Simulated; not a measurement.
# GeCl4, PBE0: a self-consistent calculation at fixed positions

Program: an electronic-structure code (development build), plane waves with its own PAW datasets. The cell is a known structure type with other elements put in, at an estimated volume. It was generated, and needn't be a real material.

## Input

Lengths are in Å, energies in eV and positions fractional. Keys for the starting density, mixing and convergence are left out.

```yaml
crystal:
  lattice:
    - [5.286768, 0.0, 0.0]
    - [0.0, 5.286768, 0.0]
    - [0.0, 0.0, 5.286768]
  atoms:
    - { symbol: Ge, position: [0.0, 0.0, 0.0] }
    - { symbol: Cl, position: [0.25, 0.25, 0.25] }
    - { symbol: Cl, position: [0.75, 0.75, 0.25] }
    - { symbol: Cl, position: [0.25, 0.75, 0.75] }
    - { symbol: Cl, position: [0.75, 0.25, 0.75] }
kpoints:
  mp_grid: { grid: [2, 2, 2], shift: [0, 0, 0] }
magnetization:
  spin_polarized: false
scf:
  occupations: { method: fermi_dirac }
hamiltonian:
  pseudopotentials: { kind: paw }
  xc: pbe0
basis:
  ecutwfc: 420
```

## Result

The hybrid ran on the mesh above. Its free energy and density were then corrected to a 4×4×4 mesh, by adding the change that a PBE run showed between the two meshes.

- Free energy: -8620.9804 eV per cell, -1724.1961 eV per atom (its zero depends on the PAW datasets)
- Valence electrons: 42
- k-points at the start of the run: 4
- Spin: not polarised

Electrons near each atom are the smooth valence density's integral over a sphere (radii in Å: Ge 1.40, Cl 1.28). The spheres may overlap, only waves up to 11 Å⁻¹ are summed, and the values aren't ionic charges.

| Atom | Electrons |
|---|---|
| Ge 1 | 12.78 |
| Cl 2 | 6.14 |
| Cl 3 | 6.14 |
| Cl 4 | 6.14 |
| Cl 5 | 6.14 |

Long-wave Fourier components of the smooth valence density, as its integral over the cell times exp(-iG·r), in electrons:

| h k l | d, Å | Re | Im |
|---|---|---|---|
| 0 0 1 | 5.287 | 11.9 | 0.00 |
| 0 1 0 | 5.287 | 11.9 | 0.00 |
| 1 0 0 | 5.287 | 11.9 | 0.00 |
| 0 1 1 | 3.738 | 10.3 | 0.00 |
| 0 1 -1 | 3.738 | 10.3 | 0.00 |
| 1 0 1 | 3.738 | 10.3 | 0.00 |
| 1 0 -1 | 3.738 | 10.3 | 0.00 |
| 1 1 0 | 3.738 | 10.3 | 0.00 |
| 1 -1 0 | 3.738 | 10.3 | 0.00 |
| 1 1 1 | 3.052 | 9.60 | 14.3 |
| 1 1 -1 | 3.052 | 9.60 | -14.3 |
| 1 -1 1 | 3.052 | 9.60 | -14.3 |
| 1 -1 -1 | 3.052 | 9.60 | 14.3 |
| 0 0 2 | 2.643 | -2.40 | 0.00 |

This state isn't known to be the ground state.
